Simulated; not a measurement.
# Ge2YbRh2, PBE +U: a self-consistent calculation at fixed positions

Program: an electronic-structure code (development build), plane waves with its own PAW datasets. The cell is strained, with displaced atoms. It was generated, and needn't be a real material.

## Input

Lengths are in Å, energies in eV and positions fractional. Keys for the starting density, mixing and convergence are left out.

```yaml
crystal:
  lattice:
    - [-0.071065, 4.072587, -0.046723]
    - [4.066911, -0.071065, 0.007962]
    - [1.988058, 2.058648, -5.082046]
  atoms:
    - { symbol: Ge, position: [0.38926, 0.355791, 0.263004] }
    - { symbol: Ge, position: [0.616516, 0.635689, 0.751669] }
    - { symbol: Yb, position: [0.97692, 0.006187, 2.3e-05] }
    - { symbol: Rh, position: [0.742085, 0.255575, 0.522426] }
    - { symbol: Rh, position: [0.223628, 0.740494, 0.52509] }
kpoints:
  mp_grid: { grid: [5, 5, 4], shift: [0.5, 0.0, 0.5] }
magnetization:
  spin_polarized: true
scf:
  occupations: { method: fermi_dirac }
hamiltonian:
  pseudopotentials: { kind: paw }
  xc: pbe
  hubbard:
    projectors: all-electron-ortho-atomic
    sites: [{ species: Yb, l: f, u: 8.25, j: 0.87 }]
basis:
  ecutwfc: 420
```

## Result

- Free energy: -35193.7443 eV per cell, -7038.7489 eV per atom (its zero depends on the PAW datasets)
- Energy extrapolated to zero smearing: -35193.7144 eV per cell
- Valence electrons: 86
- k-points at the start of the run: 50
- Spin: collinear, with every site's spin moment under 0.01 μB

Electrons near each atom are the smooth valence density's integral over a sphere (radii in Å: Ge 1.40, Yb 1.40, Rh 1.40). The spheres may overlap, only waves up to 11 Å⁻¹ are summed, and the values aren't ionic charges.

| Atom | Electrons |
|---|---|
| Ge 1 | 13.46 |
| Ge 2 | 13.73 |
| Yb 3 | 22.21 |
| Rh 4 | 16.63 |
| Rh 5 | 16.63 |

Eigenvalues of the Hubbard occupation matrices (spin up; spin down):

- Yb 3 4f: 0.99 0.99 0.99 0.99 1.00 1.00 1.00; 0.99 0.99 0.99 0.99 1.00 1.00 1.00

Long-wave Fourier components of the smooth valence density, as its integral over the cell times exp(-iG·r), in electrons:

| h k l | d, Å | Re | Im |
|---|---|---|---|
| 0 0 1 | 5.062 | -8.62 | 4.31 |
| 1 0 1 | 3.806 | 3.57 | 3.63 |
| 0 1 0 | 3.777 | 3.54 | -1.11 |
| 0 1 1 | 3.768 | 3.33 | -0.54 |
| 1 0 0 | 3.747 | 3.44 | 3.14 |
| 1 -1 0 | 2.928 | 13.9 | 0.12 |
| 1 1 1 | 2.827 | 14.3 | 1.58 |
| 1 0 2 | 2.627 | 30.0 | 0.47 |
| 0 1 -1 | 2.601 | 30.1 | 0.60 |
| 0 1 2 | 2.592 | 26.7 | -1.22 |
| 1 0 -1 | 2.569 | 25.6 | 2.19 |
| 1 -1 1 | 2.555 | 29.5 | 2.06 |
| 0 0 2 | 2.531 | 14.7 | -3.74 |
| 1 -1 -1 | 2.514 | 34.2 | 7.09 |

This state isn't known to be the ground state.
